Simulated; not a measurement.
# Cu2Al2S4, r2SCAN: a self-consistent calculation at fixed positions

Program: an electronic-structure code (development build), plane waves with its own PAW datasets. The cell matches entry 9009930 of the Crystallography Open Database, at 1.041 times its volume per atom.

## Input

Lengths are in Å, energies in eV and positions fractional. Keys for the starting density, mixing and convergence are left out.

```yaml
crystal:
  lattice:
    - [-2.70290128, 2.70290128, 5.2926918]
    - [2.70290128, -2.70290128, 5.2926918]
    - [2.70290128, 2.70290128, -5.2926918]
  atoms:
    - { symbol: Cu, position: [0.0, 0.0, 0.0] }
    - { symbol: Cu, position: [0.75, 0.25, 0.5] }
    - { symbol: Al, position: [0.5, 0.5, 0.0] }
    - { symbol: Al, position: [0.25, 0.75, 0.5] }
    - { symbol: S, position: [0.375, 0.393, 0.518] }
    - { symbol: S, position: [0.607, 0.125, 0.982] }
    - { symbol: S, position: [0.875, 0.857, 0.482] }
    - { symbol: S, position: [0.143, 0.625, 0.018] }
kpoints:
  mp_grid: { grid: [4, 4, 5], shift: [0.0, 0.0, 0.5] }
magnetization:
  spin_polarized: true
scf:
  occupations: { method: fermi_dirac }
hamiltonian:
  pseudopotentials: { kind: paw }
  xc: r2scan
basis:
  ecutwfc: 500
```

## Result

- Free energy: -17974.1863 eV per cell, -2246.7733 eV per atom (its zero depends on the PAW datasets)
- Energy extrapolated to zero smearing: -17974.1863 eV per cell
- Valence electrons: 68
- k-points at the start of the run: 27
- Spin: collinear, with every site's spin moment under 0.01 μB

Electrons near each atom are the smooth valence density's integral over a sphere (radii in Å: Cu 1.40, Al 1.40, S 1.32). The spheres may overlap, only waves up to 11 Å⁻¹ are summed, and the values aren't ionic charges.

| Atom | Electrons |
|---|---|
| Cu 1 | 18.58 |
| Cu 2 | 18.58 |
| Al 3 | 2.44 |
| Al 4 | 2.44 |
| S 5 | 5.54 |
| S 6 | 5.54 |
| S 7 | 5.54 |
| S 8 | 5.54 |

Long-wave Fourier components of the smooth valence density, as its integral over the cell times exp(-iG·r), in electrons:

| h k l | d, Å | Re | Im |
|---|---|---|---|
| 0 1 0 | 4.814 | 14.8 | -14.8 |
| 0 1 -1 | 4.814 | 14.8 | 14.8 |
| 1 0 0 | 4.814 | 14.8 | 14.8 |
| 1 0 -1 | 4.814 | 14.8 | -14.8 |
| 0 2 -1 | 3.099 | 30.6 | -11.2 |
| 1 1 0 | 3.099 | 30.6 | 11.2 |
| 1 1 -2 | 3.099 | 30.6 | 11.2 |
| 2 0 -1 | 3.099 | 30.6 | -11.2 |
| 1 2 -2 | 2.955 | 14.6 | -14.6 |
| 1 2 -1 | 2.955 | 14.6 | 14.6 |
| 2 1 -2 | 2.955 | 14.6 | 14.6 |
| 2 1 -1 | 2.955 | 14.6 | -14.6 |
| 1 -1 1 | 2.703 | 19.8 | 0.00 |
| 1 -1 -1 | 2.703 | 19.8 | 0.00 |

This state isn't known to be the ground state.
